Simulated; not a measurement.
# TbMn2, PBE +U: a self-consistent calculation at fixed positions

Program: an electronic-structure code (development build), plane waves with its own PAW datasets. The cell is a known structure type with other elements put in, at an estimated volume. It was generated, and needn't be a real material.

## Input

Lengths are in Å, energies in eV and positions fractional. Keys for the starting density, mixing and convergence are left out.

```yaml
crystal:
  lattice:
    - [0.0, 3.04446874, 3.04446874]
    - [3.04446874, 0.0, 3.04446874]
    - [3.04446874, 3.04446874, 0.0]
  atoms:
    - { symbol: Tb, position: [0.0, 0.0, 0.0], spin: 6.0 }
    - { symbol: Mn, position: [0.25, 0.25, 0.25], spin: -4.5 }
    - { symbol: Mn, position: [0.75, 0.75, 0.75], spin: 4.5 }
kpoints:
  mp_grid: { grid: [5, 5, 5], shift: [0.0, 0.0, 0.0] }
magnetization:
  spin_polarized: true
scf:
  occupations: { method: fermi_dirac }
hamiltonian:
  pseudopotentials: { kind: paw }
  xc: pbe
  hubbard:
    projectors: all-electron-ortho-atomic
    sites:
      - { species: Mn, l: d, u_eff: 1.94 }
      - { species: Tb, l: f, u_eff: 5.31 }
basis:
  ecutwfc: 420
```

## Result

- Free energy: -17735.1260 eV per cell, -5911.7087 eV per atom (its zero depends on the PAW datasets)
- Energy extrapolated to zero smearing: -17735.0779 eV per cell
- Valence electrons: 49
- k-points at the start of the run: 10
- Spin: collinear
- Total spin moment of the cell: about 6.2 μB

Electrons near each atom are the smooth valence density's integral over a sphere (radii in Å: Tb 1.40, Mn 1.40). The spheres may overlap, only waves up to 11 Å⁻¹ are summed, and the values aren't ionic charges. The spin moments are the program's own, from other spheres that don't overlap.

| Atom | Electrons | Spin moment, μB |
|---|---|---|
| Tb 1 | 17.29 | 6.05 |
| Mn 2 | 14.39 | -3.62 |
| Mn 3 | 14.41 | 3.53 |

Long-wave Fourier components of the smooth valence density, as its integral over the cell times exp(-iG·r), in electrons:

| h k l | d, Å | Re | Im |
|---|---|---|---|
| 0 0 1 | 3.515 | 12.8 | 0.01 |
| 0 1 0 | 3.515 | 12.8 | 0.01 |
| 1 0 0 | 3.515 | 12.8 | 0.01 |
| 1 1 1 | 3.515 | 12.8 | -0.01 |
| 0 1 1 | 3.045 | -9.21 | 0.00 |
| 1 0 1 | 3.045 | -9.21 | 0.00 |
| 1 1 0 | 3.045 | -9.21 | 0.00 |
| 0 1 -1 | 2.153 | 24.4 | 0.00 |
| 1 0 -1 | 2.153 | 24.4 | 0.00 |
| 1 1 2 | 2.153 | 24.4 | 0.00 |
| 1 2 1 | 2.153 | 24.4 | 0.00 |
| 1 -1 0 | 2.153 | 24.4 | 0.00 |
| 2 1 1 | 2.153 | 24.4 | 0.00 |
| 1 2 2 | 1.836 | 6.60 | 0.00 |

This state isn't known to be the ground state. An open f shell has many self-consistent states, and a run often ends in a higher one.
